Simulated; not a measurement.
# Ru2O4, a composed functional: a self-consistent calculation at fixed positions

Program: an electronic-structure code (development build), plane waves with its own PAW datasets. The cell is a known structure type with other elements put in, at an estimated volume. It was generated, and needn't be a real material.

## Input

Lengths are in Å, energies in eV and positions fractional. Keys for the starting density, mixing and convergence are left out.

```yaml
crystal:
  lattice:
    - [4.494691, 0.0, 0.0]
    - [0.0, 4.494691, 0.0]
    - [0.0, 0.0, 3.179932]
  atoms:
    - { symbol: Ru, position: [0.0, 0.0, 0.0] }
    - { symbol: Ru, position: [0.5, 0.5, 0.5] }
    - { symbol: O, position: [0.3081, 0.3081, 0.0] }
    - { symbol: O, position: [0.1919, 0.8081, 0.5] }
    - { symbol: O, position: [0.6919, 0.6919, 0.0] }
    - { symbol: O, position: [0.8081, 0.1919, 0.5] }
kpoints:
  mp_grid: { grid: [3, 3, 4], shift: [0, 0, 0] }
magnetization:
  spin_polarized: false
scf:
  occupations: { method: fermi_dirac }
hamiltonian:
  pseudopotentials: { kind: paw }
  xc:
    exchange: pbe
    correlation: pbe
    exx: { coeff: 0.302, omega: 0.151 }
basis:
  ecutwfc: 420
```

## Result

The hybrid ran on the mesh above. Its free energy and density were then corrected to a 4×4×6 mesh, by adding the change that a PBE run showed between the two meshes.

- Free energy: -14025.5022 eV per cell, -2337.5837 eV per atom (its zero depends on the PAW datasets)
- Valence electrons: 56
- k-points at the start of the run: 9
- Spin: not polarised

Electrons near each atom are the smooth valence density's integral over a sphere (radii in Å: Ru 1.40, O 0.95). The spheres may overlap, only waves up to 11 Å⁻¹ are summed, and the values aren't ionic charges.

| Atom | Electrons |
|---|---|
| Ru 1 | 15.66 |
| Ru 2 | 15.66 |
| O 3 | 5.75 |
| O 4 | 5.75 |
| O 5 | 5.75 |
| O 6 | 5.75 |

Long-wave Fourier components of the smooth valence density, as its integral over the cell times exp(-iG·r), in electrons:

| h k l | d, Å | Re | Im |
|---|---|---|---|
| 1 1 0 | 3.178 | 22.1 | 0.00 |
| 1 -1 0 | 3.178 | 22.1 | 0.00 |
| 0 1 1 | 2.596 | 10.6 | 0.00 |
| 0 1 -1 | 2.596 | 10.6 | 0.00 |
| 1 0 1 | 2.596 | 10.6 | 0.00 |
| 1 0 -1 | 2.596 | 10.6 | 0.00 |
| 1 1 1 | 2.248 | -12.0 | 0.00 |
| 1 1 -1 | 2.248 | -12.0 | 0.00 |
| 1 -1 1 | 2.248 | 12.0 | 0.00 |
| 1 -1 -1 | 2.248 | 12.0 | 0.00 |
| 0 2 0 | 2.247 | 3.50 | 0.00 |
| 2 0 0 | 2.247 | 3.50 | 0.00 |
| 1 2 0 | 2.010 | 7.56 | 0.00 |
| 1 -2 0 | 2.010 | -7.56 | 0.00 |

This state isn't known to be the ground state.
